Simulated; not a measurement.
# F11Bi2Ag, r2SCAN: a self-consistent calculation at fixed positions

Program: an electronic-structure code (development build), plane waves with its own PAW datasets. The cell is a crystal's, with a point defect. It was generated, and needn't be a real material.

## Input

Lengths are in Å, energies in eV and positions fractional. Keys for the starting density, mixing and convergence are left out.

```yaml
crystal:
  lattice:
    - [5.278959, 0.01436, -0.060595]
    - [2.392116, 5.100405, -0.003551]
    - [0.074831, 2.348895, 8.700173]
  atoms:
    - { symbol: F, position: [0.320205, 0.252223, 0.222376] }
    - { symbol: F, position: [0.695821, 0.752326, 0.775191] }
    - { symbol: F, position: [0.140474, 0.769227, 0.297948] }
    - { symbol: F, position: [0.670965, 0.779481, 0.128174] }
    - { symbol: F, position: [0.310025, 0.236082, 0.877314] }
    - { symbol: F, position: [0.782589, 0.230804, 0.383482] }
    - { symbol: F, position: [0.236352, 0.781662, 0.625628] }
    - { symbol: Bi, position: [0.731922, 0.009469, 0.23217] }
    - { symbol: Bi, position: [0.277553, 0.985916, 0.764447] }
    - { symbol: F, position: [0.69175, 0.76749, 0.426384] }
    - { symbol: F, position: [0.317593, 0.224561, 0.56831] }
    - { symbol: F, position: [0.789045, 0.251678, 0.048978] }
    - { symbol: F, position: [0.209666, 0.754497, 0.955689] }
    - { symbol: Ag, position: [0.521965, 0.475494, 0.500901] }
kpoints:
  mp_grid: { grid: [4, 4, 2], shift: [0.5, 0.0, 0.0] }
magnetization:
  spin_polarized: false
scf:
  occupations: { method: fermi_dirac }
  lower_state_search: "off"
hamiltonian:
  pseudopotentials: { kind: paw }
  xc: r2scan
total_charge: 1
basis:
  ecutwfc: 500
```

## Result

- Free energy: -41327.6713 eV per cell, -2951.9765 eV per atom (its zero depends on the PAW datasets)
- Energy extrapolated to zero smearing: -41327.6073 eV per cell
- Valence electrons: 125
- k-points at the start of the run: 16
- Spin: not polarised

Electrons near each atom are the smooth valence density's integral over a sphere (radii in Å: F 0.96, Bi 1.40, Ag 1.40). The spheres may overlap, only waves up to 11 Å⁻¹ are summed, and the values aren't ionic charges.

| Atom | Electrons |
|---|---|
| F 1 | 6.65 |
| F 2 | 6.67 |
| F 3 | 6.70 |
| F 4 | 6.73 |
| F 5 | 6.63 |
| F 6 | 6.69 |
| F 7 | 6.71 |
| Bi 8 | 13.26 |
| Bi 9 | 13.04 |
| F 10 | 6.72 |
| F 11 | 6.71 |
| F 12 | 6.65 |
| F 13 | 6.59 |
| Ag 14 | 17.79 |

Long-wave Fourier components of the smooth valence density, as its integral over the cell times exp(-iG·r), in electrons:

| h k l | d, Å | Re | Im |
|---|---|---|---|
| 0 0 1 | 8.689 | -14.1 | -6.84 |
| 0 1 0 | 4.912 | 12.6 | 4.32 |
| 0 1 1 | 4.864 | 9.49 | -0.01 |
| 1 0 0 | 4.740 | -24.6 | -2.70 |
| 1 1 0 | 4.558 | 7.88 | 2.92 |
| 1 0 -1 | 4.386 | -14.1 | 2.99 |
| 0 0 2 | 4.345 | -3.07 | 2.71 |
| 1 1 1 | 4.275 | 9.68 | -5.54 |
| 1 0 1 | 3.968 | 42.1 | -4.89 |
| 0 1 -1 | 3.860 | 20.0 | 1.01 |
| 1 1 -1 | 3.833 | -34.6 | 4.76 |
| 0 1 2 | 3.791 | -31.5 | -9.61 |
| 1 0 -2 | 3.410 | -9.47 | 1.41 |
| 1 1 2 | 3.375 | 24.0 | -0.78 |

This state isn't known to be the ground state.
